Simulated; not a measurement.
# GeO, r2SCAN: a self-consistent calculation at fixed positions

Program: an electronic-structure code (development build), plane waves with its own PAW datasets. The cell is a known structure type with other elements put in, then strained and with its atoms displaced. It was generated, and needn't be a real material.

## Input

Lengths are in Å, energies in eV and positions fractional. Keys for the starting density, mixing and convergence are left out.

```yaml
crystal:
  lattice:
    - [0.006013, 2.18928, 2.279496]
    - [2.339142, -0.054515, 2.340024]
    - [2.281628, 2.192295, 0.002998]
  atoms:
    - { symbol: Ge, position: [0.966298, 0.992643, 0.013917] }
    - { symbol: O, position: [0.485988, 0.528593, 0.44089] }
kpoints:
  mp_grid: { grid: [7, 7, 7], shift: [0.0, 0.5, 0.5] }
magnetization:
  spin_polarized: false
scf:
  occupations: { method: fermi_dirac }
  lower_state_search: "off"
hamiltonian:
  pseudopotentials: { kind: paw }
  xc: r2scan
basis:
  ecutwfc: 500
```

## Result

- Free energy: -4869.7355 eV per cell, -2434.8678 eV per atom (its zero depends on the PAW datasets)
- Energy extrapolated to zero smearing: -4869.7350 eV per cell
- Valence electrons: 20
- k-points at the start of the run: 172
- Spin: not polarised

Electrons near each atom are the smooth valence density's integral over a sphere (radii in Å: Ge 1.40, O 0.95). The spheres may overlap, only waves up to 11 Å⁻¹ are summed, and the values aren't ionic charges.

| Atom | Electrons |
|---|---|
| Ge 1 | 12.86 |
| O 2 | 5.65 |

Long-wave Fourier components of the smooth valence density, as the integral over the cell of the density times exp(-iG·r), in electrons:

| h k l | d, Å | Re | Im |
|---|---|---|---|
| 0 1 0 | 2.695 | 4.94 | 1.12 |
| 1 1 1 | 2.609 | 4.84 | 0.40 |
| 0 0 1 | 2.607 | 5.06 | -2.17 |
| 1 0 0 | 2.603 | 4.63 | 1.49 |
| 1 1 0 | 2.307 | 11.5 | 1.70 |
| 0 1 1 | 2.306 | 11.7 | 0.38 |
| 1 0 1 | 2.217 | 11.0 | 2.58 |
| 1 2 1 | 1.654 | 8.24 | 1.55 |
| 0 1 -1 | 1.619 | 7.80 | -0.30 |
| 1 -1 0 | 1.616 | 8.00 | 1.56 |
| 1 0 -1 | 1.609 | 7.76 | 1.19 |
| 1 1 2 | 1.581 | 7.49 | 1.71 |
| 2 1 1 | 1.579 | 7.35 | 2.93 |
| 1 2 0 | 1.409 | 3.57 | 1.98 |

This state isn't known to be the ground state.
